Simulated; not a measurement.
# SbNCa3, PBE with spin-orbit coupling: a self-consistent calculation at fixed positions

Program: an electronic-structure code (development build), plane waves with its own PAW datasets. The cell matches entry 1527234 of the Crystallography Open Database, at 1.032 times its volume per atom.

## Input

Lengths are in Å, energies in eV and positions fractional. Keys for the starting density, mixing and convergence are left out.

```yaml
crystal:
  lattice:
    - [4.904911, 0.0, 0.0]
    - [0.0, 4.904911, 0.0]
    - [0.0, 0.0, 4.904911]
  atoms:
    - { symbol: Sb, position: [0.5, 0.5, 0.5] }
    - { symbol: "N", position: [0.0, 0.0, 0.0] }
    - { symbol: Ca, position: [0.0, 0.5, 0.5] }
    - { symbol: Ca, position: [0.5, 0.0, 0.5] }
    - { symbol: Ca, position: [0.5, 0.5, 0.0] }
kpoints:
  mp_grid: { grid: [4, 4, 4], shift: [0.0, 0.0, 0.0] }
magnetization:
  noncollinear: true
  spin_orbit: true
scf:
  occupations: { method: fermi_dirac }
hamiltonian:
  pseudopotentials: { kind: paw_fr }
  xc: pbe
basis:
  ecutwfc: 420
```

## Result

- Free energy: -12313.9123 eV per cell, -2462.7825 eV per atom (its zero depends on the PAW datasets)
- Energy extrapolated to zero smearing: -12313.9054 eV per cell
- Valence electrons: 50
- k-points at the start of the run: 10
- Spin: spinor wavefunctions, with every site's spin moment under 0.01 μB

Electrons near each atom are the smooth valence density's integral over a sphere (radii in Å: Sb 1.40, N 1.02, Ca 1.40). The spheres may overlap, only waves up to 11 Å⁻¹ are summed, and the values aren't ionic charges.

| Atom | Electrons |
|---|---|
| Sb 1 | 14.17 |
| N 2 | 4.27 |
| Ca 3 | 8.88 |
| Ca 4 | 8.88 |
| Ca 5 | 8.88 |

Long-wave Fourier components of the smooth valence density, as its integral over the cell times exp(-iG·r), in electrons:

| h k l | d, Å | Re | Im |
|---|---|---|---|
| 0 0 1 | 4.905 | -15.3 | 0.00 |
| 0 1 0 | 4.905 | -15.3 | 0.00 |
| 1 0 0 | 4.905 | -15.3 | 0.00 |
| 0 1 1 | 3.468 | 7.79 | 0.00 |
| 0 1 -1 | 3.468 | 7.79 | 0.00 |
| 1 0 1 | 3.468 | 7.79 | 0.00 |
| 1 0 -1 | 3.468 | 7.79 | 0.00 |
| 1 1 0 | 3.468 | 7.79 | 0.00 |
| 1 -1 0 | 3.468 | 7.79 | 0.00 |
| 1 1 1 | 2.832 | 10.7 | 0.00 |
| 1 1 -1 | 2.832 | 10.7 | 0.00 |
| 1 -1 1 | 2.832 | 10.7 | 0.00 |
| 1 -1 -1 | 2.832 | 10.7 | 0.00 |
| 0 0 2 | 2.453 | 23.9 | 0.00 |

This state isn't known to be the ground state.
